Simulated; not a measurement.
# IrB2, a composed functional: a self-consistent calculation at fixed positions

Program: an electronic-structure code (development build), plane waves with its own PAW datasets. The cell is a known structure type with other elements put in, at an estimated volume. It was generated, and needn't be a real material.

## Input

Lengths are in Å, energies in eV and positions fractional. Keys for the starting density, mixing and convergence are left out.

```yaml
crystal:
  lattice:
    - [1.418068, 2.456163, 0.0]
    - [-1.418068, 2.456163, 0.0]
    - [0.0, 0.0, 3.443636]
  atoms:
    - { symbol: Ir, position: [0.0, 0.0, 0.0] }
    - { symbol: B, position: [0.3333, 0.3334, 0.5] }
    - { symbol: B, position: [0.6666, 0.6667, 0.5] }
kpoints:
  mp_grid: { grid: [7, 7, 5], shift: [0.0, 0.0, 0.5] }
magnetization:
  spin_polarized: false
scf:
  occupations: { method: fermi_dirac }
  lower_state_search: "off"
hamiltonian:
  pseudopotentials: { kind: paw }
  xc: { exchange: r2scan, correlation: pbe }
basis:
  ecutwfc: 500
```

## Result

- Free energy: -12257.7720 eV per cell, -4085.9240 eV per atom (its zero depends on the PAW datasets)
- Energy extrapolated to zero smearing: -12257.7389 eV per cell
- Valence electrons: 23
- k-points at the start of the run: 48
- Spin: not polarised

Electrons near each atom are the smooth valence density's integral over a sphere (radii in Å: Ir 1.40, B 1.15). The spheres may overlap, only waves up to 11 Å⁻¹ are summed, and the values aren't ionic charges.

| Atom | Electrons |
|---|---|
| Ir 1 | 16.43 |
| B 2 | 3.83 |
| B 3 | 3.83 |

Long-wave Fourier components of the smooth valence density, as its integral over the cell times exp(-iG·r), in electrons:

| h k l | d, Å | Re | Im |
|---|---|---|---|
| 0 0 1 | 3.444 | 7.81 | 0.00 |
| 0 1 0 | 2.456 | 6.94 | 0.00 |
| 1 0 0 | 2.456 | 6.94 | 0.00 |
| 1 1 0 | 2.456 | 6.94 | 0.00 |
| 0 1 1 | 2.000 | 6.29 | 0.00 |
| 0 1 -1 | 2.000 | 6.29 | 0.00 |
| 1 0 1 | 2.000 | 6.29 | 0.00 |
| 1 0 -1 | 2.000 | 6.29 | 0.00 |
| 1 1 1 | 2.000 | 6.29 | 0.00 |
| 1 1 -1 | 2.000 | 6.29 | 0.00 |
| 0 0 2 | 1.722 | 4.99 | 0.00 |
| 1 -1 0 | 1.418 | 2.32 | 0.00 |
| 1 2 0 | 1.418 | 2.32 | 0.00 |
| 2 1 0 | 1.418 | 2.32 | 0.00 |

This state isn't known to be the ground state.
